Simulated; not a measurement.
# NaZn4Sb3, a composed functional: a self-consistent calculation at fixed positions

Program: an electronic-structure code (development build), plane waves with its own PAW datasets. The cell is a known structure type with other elements put in, then strained and with its atoms displaced. It was generated, and needn't be a real material.

## Input

Lengths are in Å, energies in eV and positions fractional. Keys for the starting density, mixing and convergence are left out.

```yaml
crystal:
  lattice:
    - [4.11327, -0.000358, -2.9e-05]
    - [-0.000358, 4.116281, -0.001402]
    - [-7.1e-05, -0.003478, 10.203369]
  atoms:
    - { symbol: Na, position: [0.96731, 0.009358, 0.497568] }
    - { symbol: Zn, position: [0.011032, 0.458242, 0.149697] }
    - { symbol: Zn, position: [0.475354, 0.993996, 0.156455] }
    - { symbol: Zn, position: [0.995284, 0.499589, 0.861327] }
    - { symbol: Zn, position: [0.494208, 0.956785, 0.846246] }
    - { symbol: Sb, position: [0.516826, 0.495182, 0.291465] }
    - { symbol: Sb, position: [0.481538, 0.467164, 0.699867] }
    - { symbol: Sb, position: [0.007835, 0.016945, 0.005637] }
kpoints:
  mp_grid: { grid: [5, 5, 2], shift: [0.5, 0.0, 0.5] }
magnetization:
  spin_polarized: false
scf:
  occupations: { method: fermi_dirac, width: 0.0168 }
  lower_state_search: "off"
hamiltonian:
  pseudopotentials: { kind: paw }
  xc: { exchange: { slater: 0.37, pbe: 0.63 }, correlation: lda }
basis:
  ecutwfc: 420
```

## Result

- Free energy: -34134.8361 eV per cell, -4266.8545 eV per atom (its zero depends on the PAW datasets)
- Energy extrapolated to zero smearing: -34134.8361 eV per cell
- Valence electrons: 102
- k-points at the start of the run: 25
- Spin: not polarised

Electrons near each atom are the smooth valence density's integral over a sphere (radii in Å: Na 1.40, Zn 1.40, Sb 1.40). The spheres may overlap, only waves up to 11 Å⁻¹ are summed, and the values aren't ionic charges.

| Atom | Electrons |
|---|---|
| Na 1 | 8.14 |
| Zn 2 | 11.72 |
| Zn 3 | 11.68 |
| Zn 4 | 11.55 |
| Zn 5 | 11.54 |
| Sb 6 | 13.46 |
| Sb 7 | 13.39 |
| Sb 8 | 13.70 |

Long-wave Fourier components of the smooth valence density, as its integral over the cell times exp(-iG·r), in electrons:

| h k l | d, Å | Re | Im |
|---|---|---|---|
| 0 0 1 | 10.203 | 24.7 | -1.44 |
| 0 0 2 | 5.102 | -13.3 | -1.27 |
| 0 1 0 | 4.116 | -3.77 | -3.82 |
| 1 0 0 | 4.113 | -3.81 | -1.38 |
| 0 1 -1 | 3.818 | 10.4 | 0.55 |
| 0 1 1 | 3.816 | 6.32 | -0.10 |
| 1 0 -1 | 3.815 | 10.1 | -2.45 |
| 1 0 1 | 3.815 | 11.3 | -3.80 |
| 0 0 3 | 3.401 | -16.1 | 2.00 |
| 0 1 -2 | 3.205 | 34.5 | 0.64 |
| 0 1 2 | 3.203 | 24.4 | -0.34 |
| 1 0 -2 | 3.202 | 36.9 | 1.25 |
| 1 0 2 | 3.202 | 31.0 | 2.19 |
| 1 -1 0 | 2.910 | -0.18 | 3.70 |

This state isn't known to be the ground state.
